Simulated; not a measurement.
# SnF6Zn, a composed functional: a self-consistent calculation at fixed positions

Program: an electronic-structure code (development build), plane waves with its own PAW datasets. The cell is a known structure type with other elements put in, at an estimated volume. It was generated, and needn't be a real material.

## Input

Lengths are in Å, energies in eV and positions fractional. Keys for the starting density, mixing and convergence are left out.

```yaml
crystal:
  lattice:
    - [2.589785, 4.485637, 0.0]
    - [-2.589785, 4.485637, 0.0]
    - [0.0, -2.990421, 4.689122]
  atoms:
    - { symbol: Sn, position: [0.5, 0.5, 0.5] }
    - { symbol: F, position: [0.239, 0.619, 0.76] }
    - { symbol: F, position: [0.902, 0.239, 0.76] }
    - { symbol: F, position: [0.619, 0.902, 0.76] }
    - { symbol: F, position: [0.761, 0.381, 0.24] }
    - { symbol: F, position: [0.098, 0.761, 0.24] }
    - { symbol: F, position: [0.381, 0.098, 0.24] }
    - { symbol: Zn, position: [0.0, 0.0, 0.0] }
kpoints:
  mp_grid: { grid: [4, 4, 4], shift: [0.0, 0.0, 0.5] }
magnetization:
  spin_polarized: false
scf:
  occupations: { method: fermi_dirac }
  lower_state_search: "off"
hamiltonian:
  pseudopotentials: { kind: paw }
  xc: { exchange: { b88: 0.19, slater: 0.81 }, correlation: lyp }
basis:
  ecutwfc: 420
```

## Result

- Free energy: -13839.5850 eV per cell, -1729.9481 eV per atom (its zero depends on the PAW datasets)
- Energy extrapolated to zero smearing: -13839.5850 eV per cell
- Valence electrons: 68
- k-points at the start of the run: 12
- Spin: not polarised

Electrons near each atom are the smooth valence density's integral over a sphere (radii in Å: Sn 1.40, F 0.96, Zn 1.40). The spheres may overlap, only waves up to 11 Å⁻¹ are summed, and the values aren't ionic charges.

| Atom | Electrons |
|---|---|
| Sn 1 | 12.18 |
| F 2 | 6.65 |
| F 3 | 6.65 |
| F 4 | 6.65 |
| F 5 | 6.65 |
| F 6 | 6.65 |
| F 7 | 6.65 |
| Zn 8 | 12.01 |

Long-wave Fourier components of the smooth valence density, as its integral over the cell times exp(-iG·r), in electrons:

| h k l | d, Å | Re | Im |
|---|---|---|---|
| 0 0 1 | 4.689 | 1.89 | 0.00 |
| 0 1 0 | 4.274 | 1.57 | 0.00 |
| 1 0 0 | 4.274 | 1.57 | 0.00 |
| 1 1 -1 | 4.274 | 1.57 | 0.00 |
| 0 1 -1 | 3.782 | 21.7 | 0.00 |
| 1 0 -1 | 3.782 | 21.7 | 0.00 |
| 1 1 0 | 3.782 | 21.7 | 0.00 |
| 0 1 1 | 2.768 | 12.8 | 0.00 |
| 1 0 1 | 2.768 | 12.8 | 0.00 |
| 1 1 -2 | 2.768 | 12.8 | 0.00 |
| 1 -1 0 | 2.590 | 0.37 | 0.00 |
| 1 2 -1 | 2.590 | 0.37 | 0.00 |
| 2 1 -1 | 2.590 | 0.37 | 0.00 |
| 0 1 -2 | 2.383 | -0.28 | 0.00 |

This state isn't known to be the ground state.
